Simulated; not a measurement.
# Cs2Ni2Br6, a composed functional: a self-consistent calculation at fixed positions

Program: an electronic-structure code (development build), plane waves with its own PAW datasets. The cell is strained, with displaced atoms. It was generated, and needn't be a real material.

## Input

Lengths are in Å, energies in eV and positions fractional. Keys for the starting density, mixing and convergence are left out.

```yaml
crystal:
  lattice:
    - [7.48476, 0.006063, -0.003311]
    - [-3.737129, 6.487324, -0.01202]
    - [-0.002763, -0.01318, 6.262824]
  atoms:
    - { symbol: Cs, position: [0.35615, 0.678135, 0.774753] }
    - { symbol: Cs, position: [0.647651, 0.340751, 0.238196] }
    - { symbol: Ni, position: [0.004615, 0.021695, 0.010624] }
    - { symbol: Ni, position: [0.018777, 0.985472, 0.491406] }
    - { symbol: Br, position: [0.164413, 0.287957, 0.249238] }
    - { symbol: Br, position: [0.854902, 0.165706, 0.728098] }
    - { symbol: Br, position: [0.670413, 0.825074, 0.216989] }
    - { symbol: Br, position: [0.862816, 0.708883, 0.725965] }
    - { symbol: Br, position: [0.16909, 0.815691, 0.231677] }
    - { symbol: Br, position: [0.301853, 0.153824, 0.781417] }
kpoints:
  mp_grid: { grid: [2, 2, 2], shift: [0, 0, 0] }
magnetization:
  spin_polarized: false
scf:
  occupations: { method: cold, width: 0.1646 }
hamiltonian:
  pseudopotentials: { kind: paw }
  xc: { exchange: pbe, correlation: pbe, exx: { coeff: 0.331 } }
basis:
  ecutwfc: 420
```

## Result

The hybrid ran on the mesh above. Its free energy and density were then corrected to a 3×3×3 mesh, by adding the change that a PBE run showed between the two meshes.

- Free energy: -39750.1330 eV per cell, -3975.0133 eV per atom (its zero depends on the PAW datasets)
- Valence electrons: 96
- k-points at the start of the run: 8
- Spin: not polarised

Electrons near each atom are the smooth valence density's integral over a sphere (radii in Å: Cs 1.40, Ni 1.38, Br 1.40). The spheres may overlap, only waves up to 11 Å⁻¹ are summed, and the values aren't ionic charges.

| Atom | Electrons |
|---|---|
| Cs 1 | 6.69 |
| Cs 2 | 6.69 |
| Ni 3 | 17.38 |
| Ni 4 | 17.26 |
| Br 5 | 6.19 |
| Br 6 | 6.14 |
| Br 7 | 6.11 |
| Br 8 | 6.15 |
| Br 9 | 6.12 |
| Br 10 | 6.16 |

Long-wave Fourier components of the smooth valence density, as the integral over the cell of the density times exp(-iG·r), in electrons:

| h k l | d, Å | Re | Im |
|---|---|---|---|
| 0 1 0 | 6.490 | 35.0 | 0.40 |
| 1 0 0 | 6.489 | 33.5 | -3.79 |
| 1 -1 0 | 6.479 | 36.0 | -1.71 |
| 0 0 1 | 6.263 | 2.88 | -2.14 |
| 0 1 -1 | 4.516 | 2.24 | -2.29 |
| 1 0 -1 | 4.513 | -3.23 | -0.61 |
| 1 -1 1 | 4.506 | -2.78 | 3.13 |
| 1 -1 -1 | 4.500 | 3.61 | 6.61 |
| 1 0 1 | 4.500 | -0.91 | -0.54 |
| 0 1 1 | 4.497 | -1.39 | -3.05 |
| 1 1 0 | 3.749 | 30.4 | -4.24 |
| 1 -2 0 | 3.743 | 29.7 | 2.05 |
| 2 -1 0 | 3.742 | 28.9 | -3.87 |
| 0 2 0 | 3.245 | 10.9 | -1.79 |

This state isn't known to be the ground state. Spin polarisation was switched off, and a magnetic state may lie much lower.
